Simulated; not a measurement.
# Si4P6C, r2SCAN: a self-consistent calculation at fixed positions

Program: an electronic-structure code (development build), plane waves with its own PAW datasets. The cell is a crystal's, with a point defect. It was generated, and needn't be a real material.

## Input

Lengths are in Å, energies in eV and positions fractional. Keys for the starting density, mixing and convergence are left out.

```yaml
crystal:
  lattice:
    - [-4.03262, 0.099636, 3.840316]
    - [4.306017, 0.070664, 4.13286]
    - [0.114718, 6.128624, 4.124841]
  atoms:
    - { symbol: Si, position: [0.698499, 0.28009, 0.018592] }
    - { symbol: Si, position: [0.268134, 0.733034, 0.022393] }
    - { symbol: Si, position: [0.730982, 0.242745, 0.504458] }
    - { symbol: Si, position: [0.251617, 0.743397, 0.49354] }
    - { symbol: P, position: [0.151155, 0.13025, 0.156361] }
    - { symbol: P, position: [0.269785, 0.311979, 0.832812] }
    - { symbol: P, position: [0.855333, 0.838569, 0.858996] }
    - { symbol: P, position: [0.735458, 0.713264, 0.146048] }
    - { symbol: P, position: [0.855792, 0.868127, 0.289828] }
    - { symbol: P, position: [0.157795, 0.144277, 0.719402] }
    - { symbol: C, position: [0.639528, 0.725091, 0.686044] }
kpoints:
  mp_grid: { grid: [4, 4, 3], shift: [0.5, 0.5, 0.0] }
magnetization:
  spin_polarized: false
scf:
  occupations: { method: fermi_dirac }
  lower_state_search: "off"
hamiltonian:
  pseudopotentials: { kind: paw }
  xc: r2scan
basis:
  ecutwfc: 500
```

## Result

- Free energy: -7342.1928 eV per cell, -667.4721 eV per atom (its zero depends on the PAW datasets)
- Energy extrapolated to zero smearing: -7342.1133 eV per cell
- Valence electrons: 50
- k-points at the start of the run: 24
- Spin: not polarised

Electrons near each atom are the smooth valence density's integral over a sphere (radii in Å: Si 1.40, P 1.39, C 1.06). The spheres may overlap, only waves up to 11 Å⁻¹ are summed, and the values aren't ionic charges.

| Atom | Electrons |
|---|---|
| Si 1 | 2.73 |
| Si 2 | 2.82 |
| Si 3 | 2.65 |
| Si 4 | 2.67 |
| P 5 | 5.40 |
| P 6 | 5.52 |
| P 7 | 5.53 |
| P 8 | 5.65 |
| P 9 | 5.50 |
| P 10 | 5.46 |
| C 11 | 3.16 |

Long-wave Fourier components of the smooth valence density, as its integral over the cell times exp(-iG·r), in electrons:

| h k l | d, Å | Re | Im |
|---|---|---|---|
| 0 0 1 | 6.039 | 5.75 | 2.53 |
| 0 1 1 | 5.403 | 3.55 | -2.04 |
| 0 1 0 | 5.290 | 5.48 | 3.72 |
| 1 0 1 | 5.124 | 5.53 | -2.79 |
| 1 0 0 | 4.980 | 3.92 | 2.09 |
| 1 -1 0 | 4.162 | 12.4 | 0.56 |
| 1 1 1 | 3.976 | -1.47 | -2.18 |
| 1 -1 1 | 3.442 | 1.81 | 1.31 |
| 1 -1 -1 | 3.412 | 5.11 | -3.40 |
| 1 1 2 | 3.391 | 0.23 | 2.58 |
| 0 1 2 | 3.378 | -2.02 | -0.72 |
| 1 0 2 | 3.321 | -1.64 | 1.29 |
| 0 1 -1 | 3.296 | -1.65 | 0.73 |
| 1 1 0 | 3.255 | -2.85 | -1.14 |

This state isn't known to be the ground state.
